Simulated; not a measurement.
# FeF6Rb2Na, r2SCAN: a self-consistent calculation at fixed positions

Program: an electronic-structure code (development build), plane waves with its own PAW datasets. The cell is a known structure type with other elements put in, at an estimated volume. It was generated, and needn't be a real material.

## Input

Lengths are in Å, energies in eV and positions fractional. Keys for the starting density, mixing and convergence are left out.

```yaml
crystal:
  lattice:
    - [0.0, 4.257421, 4.257421]
    - [4.257421, 0.0, 4.257421]
    - [4.257421, 4.257421, 0.0]
  atoms:
    - { symbol: Fe, position: [0.0, 0.0, 0.0] }
    - { symbol: F, position: [0.7843, 0.2157, 0.2157] }
    - { symbol: F, position: [0.2157, 0.7843, 0.2157] }
    - { symbol: F, position: [0.2157, 0.7843, 0.7843] }
    - { symbol: F, position: [0.7843, 0.2157, 0.7843] }
    - { symbol: F, position: [0.2157, 0.2157, 0.7843] }
    - { symbol: F, position: [0.7843, 0.7843, 0.2157] }
    - { symbol: Rb, position: [0.25, 0.25, 0.25] }
    - { symbol: Rb, position: [0.75, 0.75, 0.75] }
    - { symbol: Na, position: [0.5, 0.5, 0.5] }
kpoints:
  mp_grid: { grid: [4, 4, 4], shift: [0.0, 0.0, 0.0] }
magnetization:
  spin_polarized: false
scf:
  occupations: { method: fermi_dirac }
  lower_state_search: "off"
hamiltonian:
  pseudopotentials: { kind: paw }
  xc: r2scan
basis:
  ecutwfc: 500
```

## Result

- Free energy: -17398.9958 eV per cell, -1739.8996 eV per atom (its zero depends on the PAW datasets)
- Energy extrapolated to zero smearing: -17398.8622 eV per cell
- Valence electrons: 85
- k-points at the start of the run: 8
- Spin: not polarised

Electrons near each atom are the smooth valence density's integral over a sphere (radii in Å: Fe 1.40, F 0.96, Rb 1.40, Na 1.40). The spheres may overlap, only waves up to 11 Å⁻¹ are summed, and the values aren't ionic charges.

| Atom | Electrons |
|---|---|
| Fe 1 | 17.40 |
| F 2 | 6.76 |
| F 3 | 6.76 |
| F 4 | 6.76 |
| F 5 | 6.76 |
| F 6 | 6.76 |
| F 7 | 6.76 |
| Rb 8 | 7.47 |
| Rb 9 | 7.47 |
| Na 10 | 8.23 |

Long-wave Fourier components of the smooth valence density, as its integral over the cell times exp(-iG·r), in electrons:

| h k l | d, Å | Re | Im |
|---|---|---|---|
| 0 0 1 | 4.916 | 14.3 | 0.00 |
| 0 1 0 | 4.916 | 14.3 | 0.00 |
| 1 0 0 | 4.916 | 14.3 | 0.00 |
| 1 1 1 | 4.916 | 14.3 | 0.00 |
| 0 1 1 | 4.257 | 22.5 | 0.00 |
| 1 0 1 | 4.257 | 22.5 | 0.00 |
| 1 1 0 | 4.257 | 22.5 | 0.00 |
| 0 1 -1 | 3.010 | 17.2 | 0.00 |
| 1 0 -1 | 3.010 | 17.2 | 0.00 |
| 1 1 2 | 3.010 | 17.2 | 0.00 |
| 1 2 1 | 3.010 | 17.2 | 0.00 |
| 1 -1 0 | 3.010 | 17.2 | 0.00 |
| 2 1 1 | 3.010 | 17.2 | 0.00 |
| 0 1 2 | 2.567 | 2.24 | 0.00 |

This state isn't known to be the ground state.
